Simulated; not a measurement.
# CaCuF3, HSE06: a self-consistent calculation at fixed positions

Program: an electronic-structure code (development build), plane waves with its own PAW datasets. The cell is a known structure type with other elements put in, at an estimated volume. It was generated, and needn't be a real material.

## Input

Lengths are in Å, energies in eV and positions fractional. Keys for the starting density, mixing and convergence are left out.

```yaml
crystal:
  lattice:
    - [2.72702102, 2.75993843, 0.0]
    - [2.72702102, -2.75993843, 0.0]
    - [0.0, 0.0, -3.88531072]
  atoms:
    - { symbol: Ca, position: [0.5, 0.5, 0.0] }
    - { symbol: Cu, position: [0.0, 0.0, 0.5], spin: 1.0 }
    - { symbol: F, position: [0.0, 0.0, 0.0] }
    - { symbol: F, position: [0.5, 0.0, 0.5] }
    - { symbol: F, position: [0.0, 0.5, 0.5] }
kpoints:
  mp_grid: { grid: [3, 3, 3], shift: [0, 0, 0] }
magnetization:
  spin_polarized: true
scf:
  occupations: { method: fermi_dirac }
hamiltonian:
  pseudopotentials: { kind: paw }
  xc: hse06
basis:
  ecutwfc: 420
```

## Result

The hybrid ran on the mesh above. Its free energy and density were then corrected to a 5×5×5 mesh, by adding the change that a PBE run showed between the two meshes.

- Free energy: -10868.7533 eV per cell, -2173.7507 eV per atom (its zero depends on the PAW datasets)
- Valence electrons: 50
- k-points at the start of the run: 8
- Spin: collinear, with every site's spin moment under 0.01 μB

Electrons near each atom are the smooth valence density's integral over a sphere (radii in Å: Ca 1.40, Cu 1.40, F 0.96). The spheres may overlap, only waves up to 11 Å⁻¹ are summed, and the values aren't ionic charges.

| Atom | Electrons |
|---|---|
| Ca 1 | 8.15 |
| Cu 2 | 19.81 |
| F 3 | 6.80 |
| F 4 | 6.80 |
| F 5 | 6.80 |

Long-wave Fourier components of the smooth valence density, as its integral over the cell times exp(-iG·r), in electrons:

| h k l | d, Å | Re | Im |
|---|---|---|---|
| 0 0 1 | 3.885 | -15.7 | 0.00 |
| 0 1 0 | 3.880 | 15.7 | 0.00 |
| 1 0 0 | 3.880 | 15.7 | 0.00 |
| 1 -1 0 | 2.760 | 14.1 | 0.00 |
| 0 1 1 | 2.745 | -14.1 | 0.00 |
| 0 1 -1 | 2.745 | -14.1 | 0.00 |
| 1 0 1 | 2.745 | -14.1 | 0.00 |
| 1 0 -1 | 2.745 | -14.1 | 0.00 |
| 1 1 0 | 2.727 | 14.0 | 0.00 |
| 1 -1 1 | 2.250 | 5.12 | 0.00 |
| 1 -1 -1 | 2.250 | 5.12 | 0.00 |
| 1 1 1 | 2.232 | 5.05 | 0.00 |
| 1 1 -1 | 2.232 | 5.05 | 0.00 |
| 0 0 2 | 1.943 | 26.4 | 0.00 |

This state isn't known to be the ground state.
